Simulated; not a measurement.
# FeHo6Bi2, a composed functional: a self-consistent calculation at fixed positions

Program: an electronic-structure code (development build), plane waves with its own PAW datasets. The cell is strained, with displaced atoms. It was generated, and needn't be a real material.

## Input

Lengths are in Å, energies in eV and positions fractional. Keys for the starting density, mixing and convergence are left out.

```yaml
crystal:
  lattice:
    - [8.076993, -0.008284, -0.14826]
    - [-4.045671, 7.148825, 0.234383]
    - [-0.075096, 0.093727, 4.003493]
  atoms:
    - { symbol: Fe, position: [0.015593, 0.007034, 0.453469] }
    - { symbol: Ho, position: [0.258426, 0.012697, 0.979265] }
    - { symbol: Ho, position: [0.761848, 0.754171, 0.025507] }
    - { symbol: Ho, position: [0.004758, 0.236474, 0.016596] }
    - { symbol: Ho, position: [0.582099, 0.991908, 0.503492] }
    - { symbol: Ho, position: [0.416288, 0.421102, 0.5273] }
    - { symbol: Ho, position: [0.989468, 0.606168, 0.485004] }
    - { symbol: Bi, position: [0.327623, 0.669448, 0.02681] }
    - { symbol: Bi, position: [0.636146, 0.311556, 0.968653] }
kpoints:
  mp_grid: { grid: [3, 3, 5], shift: [0.5, 0.5, 0.0] }
magnetization:
  spin_polarized: false
scf:
  occupations: { method: fermi_dirac }
  lower_state_search: "off"
hamiltonian:
  pseudopotentials: { kind: paw }
  xc: { exchange: { rpw86: 0.24, rpbe: 0.76 }, correlation: vwn5 }
basis:
  ecutwfc: 420
```

## Result

- Free energy: -98097.0823 eV per cell, -10899.6758 eV per atom (its zero depends on the PAW datasets)
- Energy extrapolated to zero smearing: -98095.2789 eV per cell
- Valence electrons: 172
- k-points at the start of the run: 23
- Spin: not polarised

Electrons near each atom are the smooth valence density's integral over a sphere (radii in Å: Fe 1.40, Ho 1.40, Bi 1.40). The spheres may overlap, only waves up to 11 Å⁻¹ are summed, and the values aren't ionic charges.

| Atom | Electrons |
|---|---|
| Fe 1 | 15.71 |
| Ho 2 | 19.18 |
| Ho 3 | 19.11 |
| Ho 4 | 19.13 |
| Ho 5 | 19.06 |
| Ho 6 | 19.09 |
| Ho 7 | 19.04 |
| Bi 8 | 13.22 |
| Bi 9 | 13.25 |

Long-wave Fourier components of the smooth valence density, as its integral over the cell times exp(-iG·r), in electrons:

| h k l | d, Å | Re | Im |
|---|---|---|---|
| 0 1 0 | 7.139 | 12.1 | 0.89 |
| 1 -1 0 | 7.029 | 12.5 | -4.54 |
| 1 0 0 | 7.025 | 5.57 | -2.70 |
| 1 -2 0 | 4.101 | -5.12 | 3.30 |
| 1 1 0 | 4.098 | -3.09 | 1.35 |
| 2 -1 0 | 4.036 | 4.48 | -0.46 |
| 0 0 1 | 3.998 | 7.48 | -4.12 |
| 0 2 0 | 3.570 | 12.6 | -7.25 |
| 1 -1 -1 | 3.560 | -0.28 | 3.72 |
| 0 1 1 | 3.559 | 12.4 | -6.84 |
| 2 -2 0 | 3.515 | 11.4 | 1.05 |
| 2 0 0 | 3.513 | 21.0 | 1.12 |
| 1 0 -1 | 3.490 | 1.53 | 8.28 |
| 1 0 1 | 3.461 | 6.27 | -11.3 |

This state isn't known to be the ground state.
